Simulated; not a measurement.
# SiCl2, LC-ωPBE: a self-consistent calculation at fixed positions

Program: an electronic-structure code (development build), plane waves with its own PAW datasets. The system is an isolated atom, molecule or cluster in a periodic box.

## Input

Lengths are in Å, energies in eV and positions fractional. Keys for the starting density, mixing and convergence are left out.

```yaml
crystal:
  lattice:
    - [15.966082, 0.0, 0.0]
    - [0.0, 15.966082, 0.0]
    - [0.0, 0.0, 15.966082]
  atoms:
    - { symbol: Si, position: [0.5, 0.5, 0.5] }
    - { symbol: Cl, position: [0.5, 0.5, 0.63498325] }
    - { symbol: Cl, position: [0.5, 0.5, 0.36501675] }
kpoints:
  mp_grid: { grid: [1, 1, 1], shift: [0, 0, 0] }
magnetization:
  spin_polarized: false
scf:
  occupations: { method: fermi_dirac, width: 0.0935 }
hamiltonian:
  pseudopotentials: { kind: paw }
  xc: lc_wpbe
basis:
  ecutwfc: 420
```

## Result

- Free energy: -2798.7048 eV per cell, -932.9016 eV per atom (its zero depends on the PAW datasets)
- Valence electrons: 18
- k-points at the start of the run: 1
- Spin: not polarised

Electrons near each atom are the smooth valence density's integral over a sphere (radii in Å: Si 1.40, Cl 1.28). The spheres may overlap, only waves up to 11 Å⁻¹ are summed, and the values aren't ionic charges.

| Atom | Electrons |
|---|---|
| Si 1 | 3.04 |
| Cl 2 | 6.26 |
| Cl 3 | 6.26 |

Long-wave Fourier components of the smooth valence density, as its integral over the cell times exp(-iG·r), in electrons:

| h k l | d, Å | Re | Im |
|---|---|---|---|
| 0 0 1 | 15.966 | -12.7 | 0.00 |
| 0 1 0 | 15.966 | -17.5 | 0.00 |
| 1 0 0 | 15.966 | -17.5 | 0.00 |
| 0 1 1 | 11.290 | 12.3 | 0.00 |
| 0 1 -1 | 11.290 | 12.3 | 0.00 |
| 1 0 1 | 11.290 | 12.3 | 0.00 |
| 1 0 -1 | 11.290 | 12.3 | 0.00 |
| 1 1 0 | 11.290 | 16.9 | 0.00 |
| 1 -1 0 | 11.290 | 16.9 | 0.00 |
| 1 1 1 | 9.218 | -11.9 | 0.00 |
| 1 1 -1 | 9.218 | -11.9 | 0.00 |
| 1 -1 1 | 9.218 | -11.9 | 0.00 |
| 1 -1 -1 | 9.218 | -11.9 | 0.00 |
| 0 0 2 | 7.983 | 1.28 | 0.00 |

This state isn't known to be the ground state.
